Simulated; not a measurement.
# Ag2, PBEsol: a self-consistent calculation at fixed positions

Program: an electronic-structure code (development build), plane waves with its own PAW datasets. The cell is a known structure type with other elements put in, at an estimated volume. It was generated, and needn't be a real material.

## Input

Lengths are in Å, energies in eV and positions fractional. Keys for the starting density, mixing and convergence are left out.

```yaml
crystal:
  lattice:
    - [1.512096, 2.619026, 0.0]
    - [-1.512096, 2.619026, 0.0]
    - [0.0, 0.0, 4.833745]
  atoms:
    - { symbol: Ag, position: [0.3333, 0.3334, 0.25] }
    - { symbol: Ag, position: [0.6666, 0.6667, 0.75] }
kpoints:
  mp_grid: { grid: [7, 7, 4], shift: [0.0, 0.0, 0.5] }
magnetization:
  spin_polarized: false
scf:
  occupations: { method: fermi_dirac, width: 0.04 }
  lower_state_search: "off"
hamiltonian:
  pseudopotentials: { kind: paw }
  xc: pbesol
basis:
  ecutwfc: 420
```

## Result

- Free energy: -15044.3387 eV per cell, -7522.1694 eV per atom (its zero depends on the PAW datasets)
- Energy extrapolated to zero smearing: -15044.3372 eV per cell
- Valence electrons: 38
- k-points at the start of the run: 32
- Spin: not polarised

Electrons near each atom are the smooth valence density's integral over a sphere (radii in Å: Ag 1.40). The spheres may overlap, only waves up to 11 Å⁻¹ are summed, and the values aren't ionic charges.

| Atom | Electrons |
|---|---|
| Ag 1 | 17.97 |
| Ag 2 | 17.97 |

Long-wave Fourier components of the smooth valence density, as its integral over the cell times exp(-iG·r), in electrons:

| h k l | d, Å | Re | Im |
|---|---|---|---|
| 1 0 0 | 2.619 | -11.3 | 0.00 |
| 0 1 0 | 2.619 | -11.3 | 0.00 |
| 1 1 0 | 2.619 | -11.3 | 0.00 |
| 0 0 2 | 2.417 | -20.9 | 0.00 |
| 1 0 1 | 2.303 | -17.2 | -0.01 |
| 1 0 -1 | 2.303 | 17.2 | 0.01 |
| 0 1 1 | 2.303 | -17.2 | 0.01 |
| 0 1 -1 | 2.303 | 17.2 | -0.01 |
| 1 1 1 | 2.303 | 17.2 | 0.00 |
| 1 1 -1 | 2.303 | -17.2 | 0.00 |
| 1 0 2 | 1.776 | 7.01 | 0.00 |
| 1 0 -2 | 1.776 | 7.01 | 0.00 |
| 0 1 2 | 1.776 | 7.01 | 0.00 |
| 0 1 -2 | 1.776 | 7.01 | 0.00 |

This state isn't known to be the ground state.
